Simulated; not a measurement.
# I6ZnNb, BLYP: a self-consistent calculation at fixed positions

Program: an electronic-structure code (development build), plane waves with its own PAW datasets. The cell is a known structure type with other elements put in, at an estimated volume. It was generated, and needn't be a real material.

## Input

Lengths are in Å, energies in eV and positions fractional. Keys for the starting density, mixing and convergence are left out.

```yaml
crystal:
  lattice:
    - [3.965281, 6.868062, 0.0]
    - [-3.965281, 6.868062, 0.0]
    - [0.0, -4.578708, 6.93234]
  atoms:
    - { symbol: I, position: [0.3557, 0.1713, 0.2649] }
    - { symbol: I, position: [0.7379, 0.3557, 0.2649] }
    - { symbol: I, position: [0.1713, 0.7379, 0.2649] }
    - { symbol: I, position: [0.6443, 0.8287, 0.7351] }
    - { symbol: I, position: [0.2621, 0.6443, 0.7351] }
    - { symbol: I, position: [0.8287, 0.2621, 0.7351] }
    - { symbol: Zn, position: [0.0, 0.0, 0.0] }
    - { symbol: Nb, position: [0.5, 0.5, 0.5] }
kpoints:
  mp_grid: { grid: [3, 3, 3], shift: [0.0, 0.0, 0.0] }
magnetization:
  spin_polarized: false
scf:
  occupations: { method: fermi_dirac }
  lower_state_search: "off"
hamiltonian:
  pseudopotentials: { kind: paw }
  xc: blyp
basis:
  ecutwfc: 420
```

## Result

- Free energy: -53080.9252 eV per cell, -6635.1156 eV per atom (its zero depends on the PAW datasets)
- Energy extrapolated to zero smearing: -53080.8540 eV per cell
- Valence electrons: 127
- k-points at the start of the run: 6
- Spin: not polarised

Electrons near each atom are the smooth valence density's integral over a sphere (radii in Å: I 1.40, Zn 1.40, Nb 1.40). The spheres may overlap, only waves up to 11 Å⁻¹ are summed, and the values aren't ionic charges.

| Atom | Electrons |
|---|---|
| I 1 | 15.09 |
| I 2 | 15.09 |
| I 3 | 15.09 |
| I 4 | 15.09 |
| I 5 | 15.09 |
| I 6 | 15.09 |
| Zn 7 | 10.76 |
| Nb 8 | 11.03 |

Long-wave Fourier components of the smooth valence density, as its integral over the cell times exp(-iG·r), in electrons:

| h k l | d, Å | Re | Im |
|---|---|---|---|
| 0 0 1 | 6.932 | -8.72 | 0.00 |
| 0 1 0 | 6.522 | -6.62 | 0.00 |
| 1 0 0 | 6.522 | -6.62 | 0.00 |
| 1 1 -1 | 6.522 | -6.62 | 0.00 |
| 0 1 -1 | 5.731 | 40.7 | 0.00 |
| 1 0 -1 | 5.731 | 40.7 | 0.00 |
| 1 1 0 | 5.731 | 40.7 | 0.00 |
| 0 1 1 | 4.145 | 1.94 | 0.00 |
| 1 0 1 | 4.145 | 1.94 | 0.00 |
| 1 1 -2 | 4.145 | 1.94 | 0.00 |
| 1 2 -1 | 3.965 | -12.9 | 0.00 |
| 1 -1 0 | 3.965 | -12.9 | 0.00 |
| 2 1 -1 | 3.965 | -12.9 | 0.00 |
| 0 1 -2 | 3.558 | 3.33 | 0.00 |

This state isn't known to be the ground state.
